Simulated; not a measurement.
# GaNi2Hf, r2SCAN: a self-consistent calculation at fixed positions

Program: an electronic-structure code (development build), plane waves with its own PAW datasets. The cell is strained, with displaced atoms. It was generated, and needn't be a real material.

## Input

Lengths are in Å, energies in eV and positions fractional. Keys for the starting density, mixing and convergence are left out.

```yaml
crystal:
  lattice:
    - [-0.005582, 3.054835, 3.052006]
    - [3.060859, -0.008511, 3.054936]
    - [3.056624, 3.053529, -0.004275]
  atoms:
    - { symbol: Ga, position: [0.015616, 0.975512, 0.014694] }
    - { symbol: Ni, position: [0.259355, 0.258179, 0.237433] }
    - { symbol: Ni, position: [0.727291, 0.790448, 0.747428] }
    - { symbol: Hf, position: [0.510082, 0.517692, 0.492767] }
kpoints:
  mp_grid: { grid: [5, 5, 5], shift: [0.0, 0.0, 0.0] }
magnetization:
  spin_polarized: false
scf:
  occupations: { method: fermi_dirac }
  lower_state_search: "off"
hamiltonian:
  pseudopotentials: { kind: paw }
  xc: r2scan
basis:
  ecutwfc: 500
```

## Result

- Free energy: -31216.0127 eV per cell, -7804.0032 eV per atom (its zero depends on the PAW datasets)
- Energy extrapolated to zero smearing: -31215.9660 eV per cell
- Valence electrons: 75
- k-points at the start of the run: 63
- Spin: not polarised

Electrons near each atom are the smooth valence density's integral over a sphere (radii in Å: Ga 1.40, Ni 1.38, Hf 1.40). The spheres may overlap, only waves up to 11 Å⁻¹ are summed, and the values aren't ionic charges.

| Atom | Electrons |
|---|---|
| Ga 1 | 12.25 |
| Ni 2 | 17.83 |
| Ni 3 | 17.82 |
| Hf 4 | 24.14 |

Long-wave Fourier components of the smooth valence density, as the integral over the cell of the density times exp(-iG·r), in electrons:

| h k l | d, Å | Re | Im |
|---|---|---|---|
| 0 1 0 | 3.538 | -6.31 | 3.19 |
| 1 0 0 | 3.533 | -12.2 | 0.12 |
| 0 0 1 | 3.531 | -8.35 | -1.74 |
| 1 1 1 | 3.525 | -10.0 | 2.16 |
| 0 1 1 | 3.062 | -0.45 | 2.30 |
| 1 0 1 | 3.058 | -0.79 | -4.54 |
| 1 1 0 | 3.056 | -0.92 | 0.51 |
| 1 -1 0 | 2.167 | 41.8 | 3.04 |
| 0 1 -1 | 2.164 | 42.0 | -4.70 |
| 1 0 -1 | 2.163 | 42.6 | -1.60 |
| 1 2 1 | 2.162 | 41.7 | -7.01 |
| 1 1 2 | 2.160 | 42.6 | -2.39 |
| 2 1 1 | 2.159 | 42.4 | -3.97 |
| 0 2 1 | 1.847 | -8.86 | 4.49 |

This state isn't known to be the ground state. Spin polarisation was switched off, and a magnetic state may lie much lower.
